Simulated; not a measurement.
# BaSb2Mg2, PBE: a self-consistent calculation at fixed positions

Program: an electronic-structure code (development build), plane waves with its own PAW datasets. The cell is a known structure type with other elements put in, then strained and with its atoms displaced. It was generated, and needn't be a real material.

## Input

Lengths are in Å, energies in eV and positions fractional. Keys for the starting density, mixing and convergence are left out.

```yaml
crystal:
  lattice:
    - [-0.003322, 4.309332, -0.098483]
    - [4.381052, -0.003322, -0.101445]
    - [2.352969, 2.312317, -7.190869]
  atoms:
    - { symbol: Ba, position: [0.047868, 0.02304, 0.016715] }
    - { symbol: Sb, position: [0.381175, 0.390017, 0.253089] }
    - { symbol: Sb, position: [0.656691, 0.640264, 0.674595] }
    - { symbol: Mg, position: [0.750027, 0.227466, 0.513696] }
    - { symbol: Mg, position: [0.291702, 0.759364, 0.471587] }
kpoints:
  mp_grid: { grid: [5, 4, 3], shift: [0.5, 0.0, 0.0] }
magnetization:
  spin_polarized: false
scf:
  occupations: { method: fermi_dirac }
  lower_state_search: "off"
hamiltonian:
  pseudopotentials: { kind: paw }
  xc: pbe
basis:
  ecutwfc: 420
```

## Result

- Free energy: -22768.2519 eV per cell, -4553.6504 eV per atom (its zero depends on the PAW datasets)
- Energy extrapolated to zero smearing: -22768.2503 eV per cell
- Valence electrons: 60
- k-points at the start of the run: 31
- Spin: not polarised

Electrons near each atom are the smooth valence density's integral over a sphere (radii in Å: Ba 1.40, Sb 1.40, Mg 1.40). The spheres may overlap, only waves up to 11 Å⁻¹ are summed, and the values aren't ionic charges.

| Atom | Electrons |
|---|---|
| Ba 1 | 7.36 |
| Sb 2 | 13.38 |
| Sb 3 | 13.53 |
| Mg 4 | 9.34 |
| Mg 5 | 9.31 |

Long-wave Fourier components of the smooth valence density, as its integral over the cell times exp(-iG·r), in electrons:

| h k l | d, Å | Re | Im |
|---|---|---|---|
| 0 0 1 | 7.080 | -16.7 | -3.19 |
| 0 1 1 | 4.238 | -5.75 | -2.89 |
| 1 0 1 | 4.173 | -8.05 | -3.60 |
| 0 1 0 | 4.129 | -8.91 | 0.82 |
| 1 0 0 | 4.069 | -11.4 | 0.42 |
| 0 0 2 | 3.540 | 2.85 | -7.49 |
| 0 1 2 | 3.286 | 18.6 | 4.79 |
| 1 0 2 | 3.255 | 22.2 | 3.88 |
| 0 1 -1 | 3.138 | 15.5 | -5.20 |
| 1 0 -1 | 3.112 | 22.8 | -6.97 |
| 1 -1 0 | 3.075 | 7.60 | 1.48 |
| 1 1 1 | 3.065 | 6.73 | -0.99 |
| 1 1 2 | 2.882 | 9.74 | -3.53 |
| 1 -1 -1 | 2.820 | 11.1 | -1.79 |

This state isn't known to be the ground state.
